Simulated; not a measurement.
# N2Pr, revPBE +U with spin-orbit coupling: a self-consistent calculation at fixed positions

Program: an electronic-structure code (development build), plane waves with its own PAW datasets. The cell is a known structure type with other elements put in, then strained and with its atoms displaced. It was generated, and needn't be a real material.

## Input

Lengths are in Å, energies in eV and positions fractional. Keys for the starting density, mixing and convergence are left out.

```yaml
crystal:
  lattice:
    - [-0.038974, 2.851053, 2.818818]
    - [2.864037, -0.039435, 2.81928]
    - [2.85091, 2.838387, -0.026308]
  atoms:
    - { symbol: "N", position: [0.322478, 0.233523, 0.275939] }
    - { symbol: "N", position: [0.726352, 0.818416, 0.713851] }
    - { symbol: Pr, position: [0.956108, 0.029676, 0.005325], spin: 2, spin_axis: [-0.00972, 0.71108, 0.70304] }
kpoints:
  mp_grid: { grid: [5, 5, 5], shift: [0.5, 0.5, 0.5] }
magnetization:
  noncollinear: true
  spin_orbit: true
scf:
  occupations: { method: fermi_dirac, width: 0.0477 }
hamiltonian:
  pseudopotentials: { kind: paw_fr }
  xc: revpbe
  hubbard:
    projectors: all-electron-ortho-atomic
    sites: [{ species: Pr, l: f, u_eff: 5.93 }]
basis:
  ecutwfc: 420
```

## Result

- Free energy: -7716.1336 eV per cell, -2572.0445 eV per atom (its zero depends on the PAW datasets)
- Energy extrapolated to zero smearing: -7716.1252 eV per cell
- Valence electrons: 23
- k-points at the start of the run: 125
- Spin: spinor wavefunctions
- Total spin moment of the cell: about (0.0, -0.4, 0.7) μB

Electrons near each atom are the smooth valence density's integral over a sphere (radii in Å: N 1.02, Pr 1.40). The spheres may overlap, only waves up to 11 Å⁻¹ are summed, and the values aren't ionic charges. The spin moments are the program's own, under a smooth weight round each atom that overlaps its neighbours', so an atom can show some of a neighbour's spin and they needn't add up to the total.

| Atom | Electrons | Spin moment (x, y, z), μB |
|---|---|---|
| N 1 | 4.65 | 0.04, -0.54, 0.82 |
| N 2 | 4.60 | 0.04, -0.56, 0.85 |
| Pr 3 | 10.59 | -0.08, 0.76, -1.09 |

Eigenvalues of the Hubbard occupation matrices (spin and orbital together):

- Pr 3 4f: 0.01 0.01 0.01 0.01 0.01 0.01 0.01 0.02 0.02 0.02 0.02 0.05 0.86 0.97

Long-wave Fourier components of the smooth valence density, as its integral over the cell times exp(-iG·r), in electrons:

| h k l | d, Å | Re | Im |
|---|---|---|---|
| 0 1 0 | 3.320 | 8.22 | -1.50 |
| 1 0 0 | 3.319 | 3.97 | 2.07 |
| 0 0 1 | 3.300 | 4.90 | -0.27 |
| 1 1 1 | 3.260 | 7.85 | -0.12 |
| 0 1 1 | 2.877 | -1.35 | -0.30 |
| 1 0 1 | 2.864 | -0.69 | 1.97 |
| 1 1 0 | 2.832 | -1.01 | 2.49 |
| 1 -1 0 | 2.048 | 5.88 | 1.17 |
| 1 0 -1 | 2.027 | 6.37 | -0.05 |
| 0 1 -1 | 2.023 | 6.09 | -1.10 |
| 1 1 2 | 2.011 | 6.03 | -0.89 |
| 1 2 1 | 2.009 | 6.03 | -2.06 |
| 2 1 1 | 2.004 | 5.45 | -0.73 |
| 1 -1 -1 | 1.743 | 2.36 | 0.61 |

This state isn't known to be the ground state. An open f shell has many self-consistent states, and a run often ends in a higher one.
